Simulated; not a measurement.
# AgAl2Ge2, r2SCAN: a self-consistent calculation at fixed positions

Program: an electronic-structure code (development build), plane waves with its own PAW datasets. The cell is a known structure type with other elements put in, then strained and with its atoms displaced. It was generated, and needn't be a real material.

## Input

Lengths are in Å, energies in eV and positions fractional. Keys for the starting density, mixing and convergence are left out.

```yaml
crystal:
  lattice:
    - [4.049235, 0.070617, 0.004253]
    - [-1.963461, 3.63115, -0.064181]
    - [0.007309, -0.123145, 6.781562]
  atoms:
    - { symbol: Ag, position: [0.00567, 0.04079, 0.017905] }
    - { symbol: Al, position: [0.279579, 0.641796, 0.648053] }
    - { symbol: Al, position: [0.643782, 0.295412, 0.325198] }
    - { symbol: Ge, position: [0.254157, 0.672219, 0.284504] }
    - { symbol: Ge, position: [0.660147, 0.320598, 0.707133] }
kpoints:
  mp_grid: { grid: [5, 5, 3], shift: [0.5, 0.5, 0.5] }
magnetization:
  spin_polarized: false
scf:
  occupations: { method: fermi_dirac }
  lower_state_search: "off"
hamiltonian:
  pseudopotentials: { kind: paw }
  xc: r2scan
basis:
  ecutwfc: 500
```

## Result

- Free energy: -17288.8040 eV per cell, -3457.7608 eV per atom (its zero depends on the PAW datasets)
- Energy extrapolated to zero smearing: -17288.7703 eV per cell
- Valence electrons: 53
- k-points at the start of the run: 38
- Spin: not polarised

Electrons near each atom are the smooth valence density's integral over a sphere (radii in Å: Ag 1.40, Al 1.40, Ge 1.40). The spheres may overlap, only waves up to 11 Å⁻¹ are summed, and the values aren't ionic charges.

| Atom | Electrons |
|---|---|
| Ag 1 | 17.91 |
| Al 2 | 2.29 |
| Al 3 | 2.30 |
| Ge 4 | 13.31 |
| Ge 5 | 13.21 |

Long-wave Fourier components of the smooth valence density, as its integral over the cell times exp(-iG·r), in electrons:

| h k l | d, Å | Re | Im |
|---|---|---|---|
| 0 0 1 | 6.779 | 8.80 | -2.29 |
| 0 1 0 | 3.663 | 3.25 | -4.01 |
| 1 0 0 | 3.595 | 7.45 | -2.34 |
| 1 -1 0 | 3.493 | -2.24 | -0.71 |
| 0 0 2 | 3.389 | -5.69 | -4.18 |
| 0 1 -1 | 3.271 | -0.88 | -1.71 |
| 1 0 -1 | 3.195 | 32.0 | 5.75 |
| 0 1 1 | 3.176 | 31.3 | -4.00 |
| 1 0 1 | 3.157 | -2.37 | -6.59 |
| 1 -1 1 | 3.130 | 28.8 | 5.91 |
| 1 -1 -1 | 3.081 | 3.75 | 2.04 |
| 0 1 -2 | 2.533 | 25.1 | -0.76 |
| 1 0 -2 | 2.484 | 7.52 | 1.34 |
| 1 -1 2 | 2.456 | 16.0 | 1.55 |

This state isn't known to be the ground state.
